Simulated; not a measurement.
# PbTiO3, r2SCAN0: a self-consistent calculation at fixed positions

Program: an electronic-structure code (development build), plane waves with its own PAW datasets. The cell matches entry 2107523 of the Crystallography Open Database, at 0.972 times its volume per atom.

## Input

Lengths are in Å, energies in eV and positions fractional. Keys for the starting density, mixing and convergence are left out.

```yaml
crystal:
  lattice:
    - [3.87535695, 0.0, 0.0]
    - [0.0, 3.87535695, 0.0]
    - [0.0, 0.0, 4.08598172]
  atoms:
    - { symbol: Pb, position: [0.0, 0.0, 0.0] }
    - { symbol: Ti, position: [0.5, 0.5, 0.5347], spin: 1.0 }
    - { symbol: O, position: [0.5, 0.5, 0.102] }
    - { symbol: O, position: [0.5, 0.0, 0.605] }
    - { symbol: O, position: [0.0, 0.5, 0.605] }
kpoints:
  mp_grid: { grid: [3, 3, 3], shift: [0, 0, 0] }
magnetization:
  spin_polarized: true
scf:
  occupations: { method: fermi_dirac }
hamiltonian:
  pseudopotentials: { kind: paw }
  xc: r2scan0
basis:
  ecutwfc: 500
```

## Result

The hybrid ran on the mesh above. Its free energy and density were then corrected to a 5×5×5 mesh, by adding the change that an r2SCAN run showed between the two meshes.

- Free energy: -16130.5608 eV per cell, -3226.1122 eV per atom (its zero depends on the PAW datasets)
- Valence electrons: 44
- k-points at the start of the run: 6
- Spin: collinear, with every site's spin moment under 0.01 μB

Electrons near each atom are the smooth valence density's integral over a sphere (radii in Å: Pb 1.40, Ti 1.40, O 0.95). The spheres may overlap, only waves up to 11 Å⁻¹ are summed, and the values aren't ionic charges.

| Atom | Electrons |
|---|---|
| Pb 1 | 11.81 |
| Ti 2 | 12.05 |
| O 3 | 5.78 |
| O 4 | 5.79 |
| O 5 | 5.79 |

Long-wave Fourier components of the smooth valence density, as its integral over the cell times exp(-iG·r), in electrons:

| h k l | d, Å | Re | Im |
|---|---|---|---|
| 0 0 1 | 4.086 | -2.98 | 5.07 |
| 0 1 0 | 3.875 | -4.29 | 0.00 |
| 1 0 0 | 3.875 | -4.29 | 0.00 |
| 0 1 1 | 2.812 | 10.1 | 1.13 |
| 0 1 -1 | 2.812 | 10.1 | -1.13 |
| 1 0 1 | 2.812 | 10.1 | 1.13 |
| 1 0 -1 | 2.812 | 10.1 | -1.13 |
| 1 1 0 | 2.740 | 9.06 | 0.00 |
| 1 -1 0 | 2.740 | 9.06 | 0.00 |
| 1 1 1 | 2.276 | 8.53 | -5.45 |
| 1 1 -1 | 2.276 | 8.53 | 5.45 |
| 1 -1 1 | 2.276 | 8.53 | -5.45 |
| 1 -1 -1 | 2.276 | 8.53 | 5.45 |
| 0 0 2 | 2.043 | 11.3 | -11.2 |

This state isn't known to be the ground state. A hybrid can settle in a wrong state on a partly filled d or f shell, so these values are doubtful.
